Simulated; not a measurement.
# Ag4F2S8K2, a composed functional: a self-consistent calculation at fixed positions

Program: an electronic-structure code (development build), plane waves with its own PAW datasets. The cell is a known structure type with other elements put in, at an estimated volume. It was generated, and needn't be a real material.

## Input

Lengths are in Å, energies in eV and positions fractional. Keys for the starting density, mixing and convergence are left out.

```yaml
crystal:
  lattice:
    - [-7.557913, 0.0, 0.0]
    - [0.0, 0.0, 5.545127]
    - [0.0, 9.194946, 2.772564]
  atoms:
    - { symbol: Ag, position: [0.75, 0.80683, 0.21514] }
    - { symbol: Ag, position: [0.25, 0.02197, 0.78486] }
    - { symbol: F, position: [0.75, 0.29605, 0.22026] }
    - { symbol: F, position: [0.25, 0.51631, 0.77974] }
    - { symbol: S, position: [0.75, 0.43802, 0.42476] }
    - { symbol: S, position: [0.25, 0.86278, 0.57524] }
    - { symbol: K, position: [0.75, 0.83527, 0.63326] }
    - { symbol: K, position: [0.25, 0.46853, 0.36674] }
    - { symbol: S, position: [0.75, 0.64392, 0.0073] }
    - { symbol: S, position: [0.25, 0.65122, 0.9927] }
    - { symbol: Ag, position: [0.0, 0.3881, 0.0] }
    - { symbol: Ag, position: [0.5, 0.3881, 0.0] }
    - { symbol: S, position: [0.00584, 0.04716, 0.21884] }
    - { symbol: S, position: [0.99416, 0.266, 0.78116] }
    - { symbol: S, position: [0.49416, 0.04716, 0.21884] }
    - { symbol: S, position: [0.50584, 0.266, 0.78116] }
kpoints:
  mp_grid: { grid: [3, 4, 2], shift: [0.0, 0.5, 0.5] }
magnetization:
  spin_polarized: false
scf:
  occupations: { method: fermi_dirac }
  lower_state_search: "off"
hamiltonian:
  pseudopotentials: { kind: paw }
  xc:
    exchange: { pbe: { weight: 1.0, kappa: 0.723, mu: 0.1878 } }
    correlation: lda
basis:
  ecutwfc: 420
```

## Result

- Free energy: -42486.4028 eV per cell, -2655.4002 eV per atom (its zero depends on the PAW datasets)
- Energy extrapolated to zero smearing: -42486.0548 eV per cell
- Valence electrons: 156
- k-points at the start of the run: 8
- Spin: not polarised

Electrons near each atom are the smooth valence density's integral over a sphere (radii in Å: Ag 1.40, F 0.96, S 1.32, K 1.40). The spheres may overlap, only waves up to 11 Å⁻¹ are summed, and the values aren't ionic charges.

| Atom | Electrons |
|---|---|
| Ag 1 | 18.24 |
| Ag 2 | 18.24 |
| F 3 | 6.60 |
| F 4 | 6.60 |
| S 5 | 5.04 |
| S 6 | 5.04 |
| K 7 | 7.79 |
| K 8 | 7.79 |
| S 9 | 5.30 |
| S 10 | 5.30 |
| Ag 11 | 18.26 |
| Ag 12 | 18.26 |
| S 13 | 5.18 |
| S 14 | 5.18 |
| S 15 | 5.18 |
| S 16 | 5.18 |

Long-wave Fourier components of the smooth valence density, as its integral over the cell times exp(-iG·r), in electrons:

| h k l | d, Å | Re | Im |
|---|---|---|---|
| 0 0 1 | 9.195 | 40.8 | 0.00 |
| 1 0 1 | 5.839 | 38.8 | 0.00 |
| 1 0 -1 | 5.839 | -38.8 | 0.00 |
| 0 1 0 | 5.309 | -13.4 | -11.6 |
| 0 1 1 | 5.309 | -13.4 | -11.6 |
| 0 0 2 | 4.598 | -12.2 | 0.00 |
| 1 1 0 | 4.344 | -11.8 | -2.67 |
| 1 1 1 | 4.344 | 11.8 | 2.67 |
| 1 -1 0 | 4.344 | 11.8 | -2.67 |
| 1 -1 -1 | 4.344 | -11.8 | 2.67 |
| 0 1 2 | 4.112 | -28.1 | -24.4 |
| 0 1 -1 | 4.112 | -28.1 | -24.4 |
| 1 0 2 | 3.928 | 23.3 | 0.00 |
| 1 0 -2 | 3.928 | -23.3 | 0.00 |

This state isn't known to be the ground state.
